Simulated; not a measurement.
# N4Ca8, RPBE: a self-consistent calculation at fixed positions

Program: an electronic-structure code (development build), plane waves with its own PAW datasets. The cell is strained, with displaced atoms. It was generated, and needn't be a real material.

## Input

Lengths are in Å, energies in eV and positions fractional. Keys for the starting density, mixing and convergence are left out.

```yaml
crystal:
  lattice:
    - [5.442301, 3.156224, -0.016504]
    - [-3.588318, 6.243369, 0.025799]
    - [-1.829114, 1.04569, 6.07807]
  atoms:
    - { symbol: "N", position: [0.993447, 0.998233, 0.991329] }
    - { symbol: "N", position: [0.000379, 0.504176, 0.994418] }
    - { symbol: "N", position: [0.501053, 0.247111, 0.003193] }
    - { symbol: "N", position: [0.49755, 0.749216, 0.989603] }
    - { symbol: Ca, position: [0.138979, 0.302171, 0.805814] }
    - { symbol: Ca, position: [0.137752, 0.802669, 0.799869] }
    - { symbol: Ca, position: [0.631545, 0.059057, 0.802176] }
    - { symbol: Ca, position: [0.631367, 0.551942, 0.79898] }
    - { symbol: Ca, position: [0.369678, 0.447162, 0.201228] }
    - { symbol: Ca, position: [0.361754, 0.948792, 0.206393] }
    - { symbol: Ca, position: [0.861765, 0.1978, 0.20047] }
    - { symbol: Ca, position: [0.862278, 0.697164, 0.201317] }
kpoints:
  mp_grid: { grid: [3, 3, 3], shift: [0.5, 0.0, 0.0] }
magnetization:
  spin_polarized: false
scf:
  occupations: { method: fermi_dirac }
  lower_state_search: "off"
hamiltonian:
  pseudopotentials: { kind: paw }
  xc: rpbe
basis:
  ecutwfc: 420
```

## Result

- Free energy: -16119.8757 eV per cell, -1343.3230 eV per atom (its zero depends on the PAW datasets)
- Energy extrapolated to zero smearing: -16119.8145 eV per cell
- Valence electrons: 100
- k-points at the start of the run: 14
- Spin: not polarised

Electrons near each atom are the smooth valence density's integral over a sphere (radii in Å: N 1.02, Ca 1.40). The spheres may overlap, only waves up to 11 Å⁻¹ are summed, and the values aren't ionic charges.

| Atom | Electrons |
|---|---|
| N 1 | 4.77 |
| N 2 | 4.77 |
| N 3 | 4.80 |
| N 4 | 4.77 |
| Ca 5 | 8.62 |
| Ca 6 | 8.63 |
| Ca 7 | 8.63 |
| Ca 8 | 8.61 |
| Ca 9 | 8.59 |
| Ca 10 | 8.56 |
| Ca 11 | 8.59 |
| Ca 12 | 8.58 |

Long-wave Fourier components of the smooth valence density, as the integral over the cell of the density times exp(-iG·r), in electrons:

| h k l | d, Å | Re | Im |
|---|---|---|---|
| 0 1 0 | 6.890 | -0.05 | -0.28 |
| 1 0 0 | 6.194 | -0.83 | -0.08 |
| 0 0 1 | 6.069 | 39.7 | 0.42 |
| 0 1 1 | 5.399 | -0.39 | -0.45 |
| 1 0 -1 | 4.773 | -0.43 | 0.14 |
| 1 1 0 | 4.737 | 0.62 | 0.43 |
| 1 -1 0 | 4.486 | -0.06 | -0.70 |
| 1 -1 -1 | 4.319 | 0.45 | 0.36 |
| 0 1 -1 | 4.012 | 0.13 | -0.28 |
| 1 0 1 | 3.998 | 0.54 | 0.13 |
| 1 1 1 | 3.859 | 0.09 | 0.83 |
| 1 1 -1 | 3.620 | -0.05 | 0.34 |
| 0 2 1 | 3.459 | -0.05 | -0.65 |
| 0 2 0 | 3.445 | -0.29 | -0.75 |

This state isn't known to be the ground state.
